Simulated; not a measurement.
# CoLi15Cl16, r2SCAN +U: a self-consistent calculation at fixed positions

Program: an electronic-structure code (development build), plane waves with its own PAW datasets. The cell is a crystal's, with a point defect. It was generated, and needn't be a real material.

## Input

Lengths are in Å, energies in eV and positions fractional. Keys for the starting density, mixing and convergence are left out.

```yaml
crystal:
  lattice:
    - [-5.20669805, 5.20669805, 5.20669805]
    - [5.20669805, -5.20669805, 5.20669805]
    - [5.20669805, 5.20669805, -5.20669805]
  atoms:
    - { symbol: Co, position: [0.0, 0.0, 0.0], spin: 4.0 }
    - { symbol: Li, position: [0.0, 0.25, 0.75] }
    - { symbol: Li, position: [0.0, 0.5, 0.5] }
    - { symbol: Li, position: [0.0, 0.75, 0.25] }
    - { symbol: Li, position: [0.25, 0.0, 0.75] }
    - { symbol: Li, position: [0.25, 0.25, 0.5] }
    - { symbol: Li, position: [0.25, 0.5, 0.25] }
    - { symbol: Li, position: [0.25, 0.75, 0.0] }
    - { symbol: Li, position: [0.5, 0.0, 0.5] }
    - { symbol: Li, position: [0.5, 0.25, 0.25] }
    - { symbol: Li, position: [0.5, 0.5, 0.0] }
    - { symbol: Li, position: [0.5, 0.75, 0.75] }
    - { symbol: Li, position: [0.75, 0.0, 0.25] }
    - { symbol: Li, position: [0.75, 0.25, 0.0] }
    - { symbol: Li, position: [0.75, 0.5, 0.75] }
    - { symbol: Li, position: [0.75, 0.75, 0.5] }
    - { symbol: Cl, position: [0.5, 0.5, 0.5] }
    - { symbol: Cl, position: [0.5, 0.75, 0.25] }
    - { symbol: Cl, position: [0.5, 0.0, 0.0] }
    - { symbol: Cl, position: [0.5, 0.25, 0.75] }
    - { symbol: Cl, position: [0.75, 0.5, 0.25] }
    - { symbol: Cl, position: [0.75, 0.75, 0.0] }
    - { symbol: Cl, position: [0.75, 0.0, 0.75] }
    - { symbol: Cl, position: [0.75, 0.25, 0.5] }
    - { symbol: Cl, position: [0.0, 0.5, 0.0] }
    - { symbol: Cl, position: [0.0, 0.75, 0.75] }
    - { symbol: Cl, position: [0.0, 0.0, 0.5] }
    - { symbol: Cl, position: [0.0, 0.25, 0.25] }
    - { symbol: Cl, position: [0.25, 0.5, 0.75] }
    - { symbol: Cl, position: [0.25, 0.75, 0.5] }
    - { symbol: Cl, position: [0.25, 0.0, 0.25] }
    - { symbol: Cl, position: [0.25, 0.25, 0.0] }
kpoints:
  mp_grid: { grid: [3, 3, 3], shift: [0.5, 0.5, 0.5] }
magnetization:
  spin_polarized: true
scf:
  occupations: { method: fermi_dirac }
hamiltonian:
  pseudopotentials: { kind: paw }
  xc: r2scan
  hubbard:
    projectors: all-electron-ortho-atomic
    sites: [{ species: Co, l: d, u_eff: 4.0 }]
basis:
  ecutwfc: 500
total_charge: 2
```

## Result

- Free energy: -25612.5699 eV per cell, -800.3928 eV per atom (its zero depends on the PAW datasets)
- Energy extrapolated to zero smearing: -25612.3987 eV per cell
- Valence electrons: 172
- k-points at the start of the run: 14 (the crystal's symmetry wasn't imposed)
- Spin: collinear
- Total spin moment of the cell: about 2.9 μB

Electrons near each atom are the smooth valence density's integral over a sphere (radii in Å: Co 1.39, Li 1.40, Cl 1.28). The spheres may overlap, only waves up to 11 Å⁻¹ are summed, and the values aren't ionic charges. The spin moments are the program's own, from other spheres that don't overlap.

| Atom | Electrons | Spin moment, μB |
|---|---|---|
| Co 1 | 15.63 | 2.80 |
| Li 2 | 2.56 | 0.00 |
| Li 3 | 2.55 | 0.00 |
| Li 4 | 2.56 | 0.00 |
| Li 5 | 2.56 | 0.00 |
| Li 6 | 2.56 | 0.00 |
| Li 7 | 2.56 | 0.00 |
| Li 8 | 2.56 | 0.00 |
| Li 9 | 2.55 | 0.00 |
| Li 10 | 2.56 | 0.00 |
| Li 11 | 2.55 | 0.00 |
| Li 12 | 2.56 | 0.00 |
| Li 13 | 2.56 | 0.00 |
| Li 14 | 2.56 | 0.00 |
| Li 15 | 2.56 | 0.00 |
| Li 16 | 2.56 | 0.00 |
| Cl 17 | 6.22 | 0.00 |
| Cl 18 | 6.22 | -0.01 |
| Cl 19 | 6.22 | 0.00 |
| Cl 20 | 6.22 | -0.01 |
| Cl 21 | 6.22 | -0.01 |
| Cl 22 | 6.24 | 0.02 |
| Cl 23 | 6.24 | 0.02 |
| Cl 24 | 6.22 | -0.01 |
| Cl 25 | 6.22 | 0.00 |
| Cl 26 | 6.24 | 0.02 |
| Cl 27 | 6.22 | 0.00 |
| Cl 28 | 6.24 | 0.02 |
| Cl 29 | 6.22 | -0.01 |
| Cl 30 | 6.22 | -0.01 |
| Cl 31 | 6.24 | 0.02 |
| Cl 32 | 6.24 | 0.02 |

Eigenvalues of the Hubbard occupation matrices (spin up; spin down):

- Co 1 3d: 1.00 1.00 1.00 1.00 1.00; 0.02 0.08 0.08 1.00 1.00

Long-wave Fourier components of the smooth valence density, as its integral over the cell times exp(-iG·r), in electrons:

| h k l | d, Å | Re | Im |
|---|---|---|---|
| 1 0 -1 | 7.363 | 13.1 | 0.00 |
| 1 -1 0 | 7.363 | 13.1 | 0.00 |
| 0 0 1 | 7.363 | 13.1 | 0.00 |
| 0 1 0 | 7.363 | 13.1 | 0.00 |
| 0 1 -1 | 7.363 | 13.1 | 0.00 |
| 1 0 0 | 7.363 | 13.1 | 0.00 |
| 1 1 -1 | 5.207 | 12.4 | 0.00 |
| 1 -1 1 | 5.207 | 12.4 | 0.00 |
| 1 -1 -1 | 5.207 | 12.4 | 0.00 |
| 2 -1 -1 | 4.251 | 12.0 | 0.00 |
| 0 1 1 | 4.251 | 12.0 | 0.00 |
| 0 1 -2 | 4.251 | 12.0 | 0.00 |
| 0 2 -1 | 4.251 | 12.0 | 0.00 |
| 1 0 1 | 4.251 | 12.0 | 0.00 |

This state isn't known to be the ground state.
